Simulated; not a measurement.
# LuN, PBE: a self-consistent calculation at fixed positions

Program: an electronic-structure code (development build), plane waves with its own PAW datasets. The cell is a known structure type with other elements put in, at an estimated volume. It was generated, and needn't be a real material.

## Input

Lengths are in Å, energies in eV and positions fractional. Keys for the starting density, mixing and convergence are left out.

```yaml
crystal:
  lattice:
    - [0.0, 2.450254, 2.450254]
    - [2.450254, 0.0, 2.450254]
    - [2.450254, 2.450254, 0.0]
  atoms:
    - { symbol: Lu, position: [0.0, 0.0, 0.0] }
    - { symbol: "N", position: [0.5, 0.5, 0.5] }
kpoints:
  mp_grid: { grid: [6, 6, 6], shift: [0.0, 0.0, 0.0] }
magnetization:
  spin_polarized: false
scf:
  occupations: { method: fermi_dirac }
  lower_state_search: "off"
hamiltonian:
  pseudopotentials: { kind: paw }
  xc: pbe
basis:
  ecutwfc: 420
```

## Result

- Free energy: -15119.8433 eV per cell, -7559.9217 eV per atom (its zero depends on the PAW datasets)
- Energy extrapolated to zero smearing: -15119.8415 eV per cell
- Valence electrons: 30
- k-points at the start of the run: 16
- Spin: not polarised

Electrons near each atom are the smooth valence density's integral over a sphere (radii in Å: Lu 1.40, N 1.02). The spheres may overlap, only waves up to 11 Å⁻¹ are summed, and the values aren't ionic charges.

| Atom | Electrons |
|---|---|
| Lu 1 | 22.94 |
| N 2 | 4.79 |

Long-wave Fourier components of the smooth valence density, as its integral over the cell times exp(-iG·r), in electrons:

| h k l | d, Å | Re | Im |
|---|---|---|---|
| 0 1 0 | 2.829 | 13.3 | 0.00 |
| 1 0 0 | 2.829 | 13.3 | 0.00 |
| 1 1 1 | 2.829 | 13.3 | 0.00 |
| 0 0 1 | 2.829 | 13.3 | 0.00 |
| 0 1 1 | 2.450 | 17.9 | 0.00 |
| 1 0 1 | 2.450 | 17.9 | 0.00 |
| 1 1 0 | 2.450 | 17.9 | 0.00 |
| 1 -1 0 | 1.733 | 12.1 | 0.00 |
| 1 2 1 | 1.733 | 12.1 | 0.00 |
| 2 1 1 | 1.733 | 12.1 | 0.00 |
| 0 1 -1 | 1.733 | 12.1 | 0.00 |
| 1 0 -1 | 1.733 | 12.1 | 0.00 |
| 1 1 2 | 1.733 | 12.1 | 0.00 |
| 0 2 1 | 1.478 | 7.44 | 0.00 |

This state isn't known to be the ground state.
